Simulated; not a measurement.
# N6Ti2Co2, r2SCAN0: a self-consistent calculation at fixed positions

Program: an electronic-structure code (development build), plane waves with its own PAW datasets. The cell is a known structure type with other elements put in, at an estimated volume. It was generated, and needn't be a real material.

## Input

Lengths are in Å, energies in eV and positions fractional. Keys for the starting density, mixing and convergence are left out.

```yaml
crystal:
  lattice:
    - [2.360306, -4.550573, 0.0]
    - [0.0, 2.887408, -4.235753]
    - [3.206511, 4.550573, 0.0]
  atoms:
    - { symbol: "N", position: [0.49, 0.72, 0.64] }
    - { symbol: "N", position: [0.28, 0.13, 0.64] }
    - { symbol: "N", position: [0.87, 0.51, 0.64] }
    - { symbol: "N", position: [0.51, 0.28, 0.36] }
    - { symbol: "N", position: [0.72, 0.87, 0.36] }
    - { symbol: "N", position: [0.13, 0.49, 0.36] }
    - { symbol: Ti, position: [0.151, 0.849, 0.453] }
    - { symbol: Ti, position: [0.849, 0.151, 0.547] }
    - { symbol: Co, position: [0.35, 0.65, 0.05] }
    - { symbol: Co, position: [0.65, 0.35, 0.95] }
kpoints:
  mp_grid: { grid: [3, 3, 2], shift: [0, 0, 0] }
magnetization:
  spin_polarized: false
scf:
  occupations: { method: fermi_dirac }
hamiltonian:
  pseudopotentials: { kind: paw }
  xc: r2scan0
basis:
  ecutwfc: 500
```

## Result

The hybrid ran on the mesh above. Its free energy and density were then corrected to a 4×4×4 mesh, by adding the change that an r2SCAN run showed between the two meshes.

- Free energy: -17558.5755 eV per cell, -1755.8575 eV per atom (its zero depends on the PAW datasets)
- Valence electrons: 88
- k-points at the start of the run: 10
- Spin: not polarised

Electrons near each atom are the smooth valence density's integral over a sphere (radii in Å: N 1.02, Ti 1.40, Co 1.39). The spheres may overlap, only waves up to 11 Å⁻¹ are summed, and the values aren't ionic charges.

| Atom | Electrons |
|---|---|
| N 1 | 4.84 |
| N 2 | 4.84 |
| N 3 | 4.84 |
| N 4 | 4.84 |
| N 5 | 4.84 |
| N 6 | 4.84 |
| Ti 7 | 12.51 |
| Ti 8 | 12.51 |
| Co 9 | 16.34 |
| Co 10 | 16.34 |

Long-wave Fourier components of the smooth valence density, as its integral over the cell times exp(-iG·r), in electrons:

| h k l | d, Å | Re | Im |
|---|---|---|---|
| 0 0 1 | 4.715 | -6.48 | 0.00 |
| 1 -1 -1 | 4.236 | -10.6 | 0.00 |
| 0 1 0 | 4.236 | -10.6 | 0.00 |
| 1 0 0 | 4.236 | -10.5 | 0.00 |
| 1 0 -1 | 3.760 | -13.5 | 0.00 |
| 1 -1 0 | 3.760 | -13.5 | 0.00 |
| 0 1 1 | 3.760 | -13.5 | 0.00 |
| 0 1 -1 | 2.766 | -26.8 | 0.00 |
| 1 0 1 | 2.766 | -26.8 | 0.00 |
| 1 -1 -2 | 2.766 | -26.8 | 0.00 |
| 1 1 0 | 2.563 | 27.7 | 0.00 |
| 2 -1 -1 | 2.563 | 27.7 | 0.00 |
| 1 -2 -1 | 2.563 | 27.7 | 0.00 |
| 0 1 2 | 2.386 | 2.97 | 0.00 |

This state isn't known to be the ground state.
